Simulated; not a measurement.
# MnF6SnP2Sr2Ag2, LDA: a self-consistent calculation at fixed positions

Program: an electronic-structure code (development build), plane waves with its own PAW datasets. The cell is a stack of two films. It was generated, and needn't be a real material.

## Input

Lengths are in Å, energies in eV and positions fractional. Keys for the starting density, mixing and convergence are left out.

```yaml
crystal:
  lattice:
    - [8.169596, 0.125958, -0.080322]
    - [0.076668, 4.838077, -0.026102]
    - [-0.072713, -0.038821, 7.093494]
  atoms:
    - { symbol: Mn, position: [0.964665, 0.019528, 0.207543] }
    - { symbol: F, position: [0.056539, 0.395535, 0.09153] }
    - { symbol: F, position: [0.343852, 0.318475, 0.328444] }
    - { symbol: F, position: [0.231745, 0.788138, 0.205582] }
    - { symbol: F, position: [0.873298, 0.563338, 0.300284] }
    - { symbol: F, position: [0.613799, 0.708217, 0.111829] }
    - { symbol: F, position: [0.671998, 0.148624, 0.158983] }
    - { symbol: Sn, position: [0.472912, 0.996352, 0.17712] }
    - { symbol: P, position: [0.015052, 0.470442, 0.53209] }
    - { symbol: P, position: [0.516351, 0.534739, 0.866009] }
    - { symbol: Sr, position: [0.759149, 0.026067, 0.660569] }
    - { symbol: Sr, position: [0.264566, 0.99176, 0.694279] }
    - { symbol: Ag, position: [0.509413, 0.488534, 0.513545] }
    - { symbol: Ag, position: [0.036528, 0.481147, 0.838679] }
kpoints:
  mp_grid: { grid: [3, 4, 3], shift: [0.0, 0.0, 0.0] }
magnetization:
  spin_polarized: false
scf:
  occupations: { method: fermi_dirac }
  lower_state_search: "off"
hamiltonian:
  pseudopotentials: { kind: paw }
  xc: lda
basis:
  ecutwfc: 420
```

## Result

- Free energy: -37731.5116 eV per cell, -2695.1080 eV per atom (its zero depends on the PAW datasets)
- Energy extrapolated to zero smearing: -37731.2092 eV per cell
- Valence electrons: 139
- k-points at the start of the run: 19
- Spin: not polarised

Electrons near each atom are the smooth valence density's integral over a sphere (radii in Å: Mn 1.40, F 0.96, Sn 1.40, P 1.39, Sr 1.40, Ag 1.40). The spheres may overlap, only waves up to 11 Å⁻¹ are summed, and the values aren't ionic charges.

| Atom | Electrons |
|---|---|
| Mn 1 | 13.70 |
| F 2 | 6.71 |
| F 3 | 6.67 |
| F 4 | 6.58 |
| F 5 | 6.58 |
| F 6 | 6.77 |
| F 7 | 6.77 |
| Sn 8 | 12.93 |
| P 9 | 4.51 |
| P 10 | 4.21 |
| Sr 11 | 7.96 |
| Sr 12 | 7.97 |
| Ag 13 | 18.13 |
| Ag 14 | 18.57 |

Long-wave Fourier components of the smooth valence density, as its integral over the cell times exp(-iG·r), in electrons:

| h k l | d, Å | Re | Im |
|---|---|---|---|
| 1 0 0 | 8.165 | 0.29 | -1.57 |
| 0 0 1 | 7.092 | 3.30 | -21.7 |
| 1 0 -1 | 5.408 | 13.2 | -8.30 |
| 1 0 1 | 5.303 | 21.7 | 8.09 |
| 0 1 0 | 4.836 | -11.5 | -5.00 |
| 1 1 0 | 4.219 | -5.47 | 0.00 |
| 1 -1 0 | 4.106 | -5.55 | 7.63 |
| 2 0 0 | 4.083 | 35.4 | -4.04 |
| 0 1 -1 | 4.015 | 8.82 | 22.6 |
| 0 1 1 | 3.976 | 11.4 | -15.7 |
| 1 1 -1 | 3.657 | -21.0 | 0.96 |
| 1 1 1 | 3.595 | -18.7 | -12.0 |
| 2 0 -1 | 3.569 | -5.66 | -8.92 |
| 1 -1 -1 | 3.555 | -19.6 | 18.2 |

This state isn't known to be the ground state.
